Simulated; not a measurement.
# Fe4Na4O8, PBE +U: a self-consistent calculation at fixed positions

Program: an electronic-structure code (development build), plane waves with its own PAW datasets. The cell matches entry 1009034 of the Crystallography Open Database, at 1.027 times its volume per atom.

## Input

Lengths are in Å, energies in eV and positions fractional. Keys for the starting density, mixing and convergence are left out.

```yaml
crystal:
  lattice:
    - [5.72336014, 0.0, 0.0]
    - [0.0, 7.2006167, 0.0]
    - [0.0, 0.0, 5.4256889]
  atoms:
    - { symbol: Fe, position: [0.075, 0.128, 0.0], spin: 4.0 }
    - { symbol: Fe, position: [0.925, 0.872, 0.5], spin: -4.0 }
    - { symbol: Fe, position: [0.425, 0.628, 0.5], spin: 4.0 }
    - { symbol: Fe, position: [0.575, 0.372, 0.0], spin: -4.0 }
    - { symbol: Na, position: [0.4, 0.135, 0.5], spin: 0.0 }
    - { symbol: Na, position: [0.6, 0.865, 0.0], spin: 0.0 }
    - { symbol: Na, position: [0.1, 0.635, 0.0], spin: 0.0 }
    - { symbol: Na, position: [0.9, 0.365, 0.5], spin: 0.0 }
    - { symbol: O, position: [0.05, 0.1, 0.33], spin: 0.0 }
    - { symbol: O, position: [0.95, 0.9, 0.83], spin: 0.0 }
    - { symbol: O, position: [0.45, 0.6, 0.83], spin: 0.0 }
    - { symbol: O, position: [0.55, 0.4, 0.33], spin: 0.0 }
    - { symbol: O, position: [0.38, 0.125, 0.9], spin: 0.0 }
    - { symbol: O, position: [0.62, 0.875, 0.4], spin: 0.0 }
    - { symbol: O, position: [0.12, 0.625, 0.4], spin: 0.0 }
    - { symbol: O, position: [0.88, 0.375, 0.9], spin: 0.0 }
kpoints:
  mp_grid: { grid: [3, 3, 4], shift: [0.5, 0.0, 0.5] }
magnetization:
  spin_polarized: true
scf:
  occupations: { method: fermi_dirac, width: 0.1051 }
hamiltonian:
  pseudopotentials: { kind: paw }
  xc: pbe
  hubbard:
    projectors: all-electron-ortho-atomic
    sites: [{ species: Fe, l: d, u_eff: 3.42 }]
basis:
  ecutwfc: 420
```

## Result

- Free energy: -28403.2081 eV per cell, -1775.2005 eV per atom (its zero depends on the PAW datasets)
- Energy extrapolated to zero smearing: -28403.2081 eV per cell
- Valence electrons: 148
- k-points at the start of the run: 12
- Spin: collinear
- Total spin moment of the cell: about 0.0 μB

Electrons near each atom are the smooth valence density's integral over a sphere (radii in Å: Fe 1.40, Na 1.40, O 0.95). The spheres may overlap, only waves up to 11 Å⁻¹ are summed, and the values aren't ionic charges. The spin moments are the program's own, from other spheres that don't overlap.

| Atom | Electrons | Spin moment, μB |
|---|---|---|
| Fe 1 | 15.96 | 3.51 |
| Fe 2 | 15.96 | -3.51 |
| Fe 3 | 15.96 | 3.51 |
| Fe 4 | 15.96 | -3.51 |
| Na 5 | 8.54 | 0.00 |
| Na 6 | 8.54 | 0.00 |
| Na 7 | 8.54 | 0.00 |
| Na 8 | 8.54 | 0.00 |
| O 9 | 5.70 | 0.07 |
| O 10 | 5.70 | -0.07 |
| O 11 | 5.70 | 0.07 |
| O 12 | 5.70 | -0.07 |
| O 13 | 5.66 | 0.10 |
| O 14 | 5.66 | -0.10 |
| O 15 | 5.66 | 0.10 |
| O 16 | 5.66 | -0.10 |

Long-wave Fourier components of the smooth valence density, as its integral over the cell times exp(-iG·r), in electrons:

| h k l | d, Å | Re | Im |
|---|---|---|---|
| 1 1 0 | 4.480 | 21.8 | 0.00 |
| 1 -1 0 | 4.480 | 21.8 | 0.00 |
| 0 1 1 | 4.333 | -2.18 | -21.2 |
| 0 1 -1 | 4.333 | 2.18 | -21.2 |
| 0 2 0 | 3.600 | 0.88 | 0.00 |
| 1 1 1 | 3.455 | 1.29 | -9.47 |
| 1 1 -1 | 3.455 | -1.29 | -9.47 |
| 1 -1 1 | 3.455 | 1.29 | -9.47 |
| 1 -1 -1 | 3.455 | -1.29 | -9.47 |
| 1 2 0 | 3.047 | -54.3 | 0.00 |
| 1 -2 0 | 3.047 | 54.3 | 0.00 |
| 2 0 0 | 2.862 | 49.0 | 0.00 |
| 0 0 2 | 2.713 | 63.7 | 30.4 |
| 2 1 0 | 2.659 | -0.06 | 0.00 |

This state isn't known to be the ground state.
